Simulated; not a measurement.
# SiC4OH9F3, r2SCAN: a self-consistent calculation at fixed positions

Program: an electronic-structure code (development build), plane waves with its own PAW datasets. The system is an isolated atom, molecule or cluster in a periodic box.

## Input

Lengths are in Å, energies in eV and positions fractional. Keys for the starting density, mixing and convergence are left out.

```yaml
crystal:
  lattice:
    - [13.759158, 0.0, 0.0]
    - [0.0, 11.654105, 0.0]
    - [0.0, 0.0, 11.03131]
  atoms:
    - { symbol: Si, position: [0.65744185, 0.470119103, 0.441994535] }
    - { symbol: C, position: [0.549331253, 0.561401194, 0.49065579] }
    - { symbol: O, position: [0.463258201, 0.514086915, 0.42535152] }
    - { symbol: C, position: [0.381824149, 0.572234539, 0.473712612] }
    - { symbol: C, position: [0.34991414, 0.51761193, 0.5890799] }
    - { symbol: C, position: [0.325210946, 0.389801503, 0.567846151] }
    - { symbol: H, position: [0.707591232, 0.525925099, 0.347507758] }
    - { symbol: H, position: [0.721388051, 0.464141283, 0.545180008] }
    - { symbol: H, position: [0.625533531, 0.353945815, 0.411412584] }
    - { symbol: F, position: [0.565899921, 0.671063045, 0.449850843] }
    - { symbol: H, position: [0.541440945, 0.560993934, 0.581523271] }
    - { symbol: H, position: [0.399391718, 0.662013037, 0.493767] }
    - { symbol: F, position: [0.308090137, 0.566771731, 0.395438833] }
    - { symbol: H, position: [0.404429192, 0.516172019, 0.652492242] }
    - { symbol: H, position: [0.284053422, 0.551136899, 0.627347991] }
    - { symbol: H, position: [0.278611949, 0.386350288, 0.47929151] }
    - { symbol: H, position: [0.281097607, 0.347185161, 0.62603106] }
    - { symbol: F, position: [0.405978948, 0.328936955, 0.552127765] }
kpoints:
  mp_grid: { grid: [1, 1, 1], shift: [0.0, 0.0, 0.0] }
magnetization:
  spin_polarized: false
scf:
  occupations: { method: fermi_dirac }
  lower_state_search: "off"
hamiltonian:
  pseudopotentials: { kind: paw }
  xc: r2scan
basis:
  ecutwfc: 500
```

## Result

- Free energy: -4783.9443 eV per cell, -265.7747 eV per atom (its zero depends on the PAW datasets)
- Energy extrapolated to zero smearing: -4783.9443 eV per cell
- Valence electrons: 56
- k-points at the start of the run: 1
- Spin: not polarised

Electrons near each atom are the smooth valence density's integral over a sphere (radii in Å: Si 1.40, C 1.06, O 0.95, H 0.66, F 0.96). The spheres may overlap, only waves up to 11 Å⁻¹ are summed, and the values aren't ionic charges.

| Atom | Electrons |
|---|---|
| Si 1 | 4.26 |
| C 2 | 4.86 |
| O 3 | 5.93 |
| C 4 | 5.27 |
| C 5 | 4.84 |
| C 6 | 5.05 |
| H 7 | 0.77 |
| H 8 | 0.76 |
| H 9 | 0.74 |
| F 10 | 6.85 |
| H 11 | 1.01 |
| H 12 | 0.90 |
| F 13 | 6.90 |
| H 14 | 0.97 |
| H 15 | 0.90 |
| H 16 | 0.81 |
| H 17 | 1.00 |
| F 18 | 6.91 |

Long-wave Fourier components of the smooth valence density, as its integral over the cell times exp(-iG·r), in electrons:

| h k l | d, Å | Re | Im |
|---|---|---|---|
| 1 0 0 | 13.759 | -37.3 | -14.9 |
| 0 1 0 | 11.654 | -43.0 | 3.02 |
| 0 0 1 | 11.031 | -48.4 | -4.08 |
| 1 1 0 | 8.893 | 24.1 | 8.52 |
| 1 -1 0 | 8.893 | 31.5 | 15.7 |
| 1 0 1 | 8.607 | 36.3 | 15.2 |
| 1 0 -1 | 8.607 | 29.4 | 9.35 |
| 0 1 1 | 8.011 | 43.2 | 1.34 |
| 0 1 -1 | 8.011 | 30.3 | -6.60 |
| 1 1 1 | 6.923 | -26.6 | -12.5 |
| 1 1 -1 | 6.923 | -14.5 | -0.64 |
| 1 -1 1 | 6.923 | -25.6 | -12.5 |
| 1 -1 -1 | 6.923 | -30.2 | -13.7 |
| 2 0 0 | 6.880 | 3.14 | 13.8 |

This state isn't known to be the ground state.
